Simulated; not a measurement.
# Rb2CrF4, a composed functional: a self-consistent calculation at fixed positions

Program: an electronic-structure code (development build), plane waves with its own PAW datasets. The cell is a known structure type with other elements put in, at an estimated volume. It was generated, and needn't be a real material.

## Input

Lengths are in Å, energies in eV and positions fractional. Keys for the starting density, mixing and convergence are left out.

```yaml
crystal:
  lattice:
    - [0.0, 4.21790529, 0.0]
    - [4.21790529, 0.0, 0.0]
    - [2.10895265, 2.10895265, -6.87813937]
  atoms:
    - { symbol: Rb, position: [0.35377, 0.35377, 0.29246] }
    - { symbol: Rb, position: [0.64623, 0.64623, 0.70754] }
    - { symbol: Cr, position: [0.0, 0.0, 0.0] }
    - { symbol: F, position: [0.5, 0.0, 0.0] }
    - { symbol: F, position: [0.0, 0.5, 0.0] }
    - { symbol: F, position: [0.15331, 0.15331, 0.69338] }
    - { symbol: F, position: [0.84669, 0.84669, 0.30662] }
kpoints:
  mp_grid: { grid: [5, 5, 3], shift: [0.0, 0.0, 0.0] }
magnetization:
  spin_polarized: false
scf:
  occupations: { method: fermi_dirac }
  lower_state_search: "off"
hamiltonian:
  pseudopotentials: { kind: paw }
  xc: { exchange: b88, correlation: lyp }
basis:
  ecutwfc: 420
```

## Result

- Free energy: -13192.8199 eV per cell, -1884.6886 eV per atom (its zero depends on the PAW datasets)
- Energy extrapolated to zero smearing: -13192.6826 eV per cell
- Valence electrons: 60
- k-points at the start of the run: 24
- Spin: not polarised

Electrons near each atom are the smooth valence density's integral over a sphere (radii in Å: Rb 1.40, Cr 1.40, F 0.96). The spheres may overlap, only waves up to 11 Å⁻¹ are summed, and the values aren't ionic charges.

| Atom | Electrons |
|---|---|
| Rb 1 | 7.47 |
| Rb 2 | 7.47 |
| Cr 3 | 13.25 |
| F 4 | 6.71 |
| F 5 | 6.71 |
| F 6 | 6.69 |
| F 7 | 6.69 |

Long-wave Fourier components of the smooth valence density, as the integral over the cell of the density times exp(-iG·r), in electrons:

| h k l | d, Å | Re | Im |
|---|---|---|---|
| 0 0 1 | 6.878 | 17.5 | 0.00 |
| 0 1 0 | 4.033 | 11.1 | 0.00 |
| 0 1 1 | 4.033 | 11.1 | 0.00 |
| 1 0 0 | 4.033 | 11.1 | 0.00 |
| 1 0 1 | 4.033 | 11.1 | 0.00 |
| 0 0 2 | 3.439 | 4.38 | 0.00 |
| 0 1 2 | 3.104 | 6.69 | 0.00 |
| 0 1 -1 | 3.104 | 6.69 | 0.00 |
| 1 0 2 | 3.104 | 6.69 | 0.00 |
| 1 0 -1 | 3.104 | 6.69 | 0.00 |
| 1 1 1 | 2.982 | 17.7 | 0.00 |
| 1 -1 0 | 2.982 | 17.7 | 0.00 |
| 1 1 0 | 2.736 | -7.28 | 0.00 |
| 1 -1 1 | 2.736 | -7.28 | 0.00 |

This state isn't known to be the ground state. Spin polarisation was switched off, and a magnetic state may lie much lower.
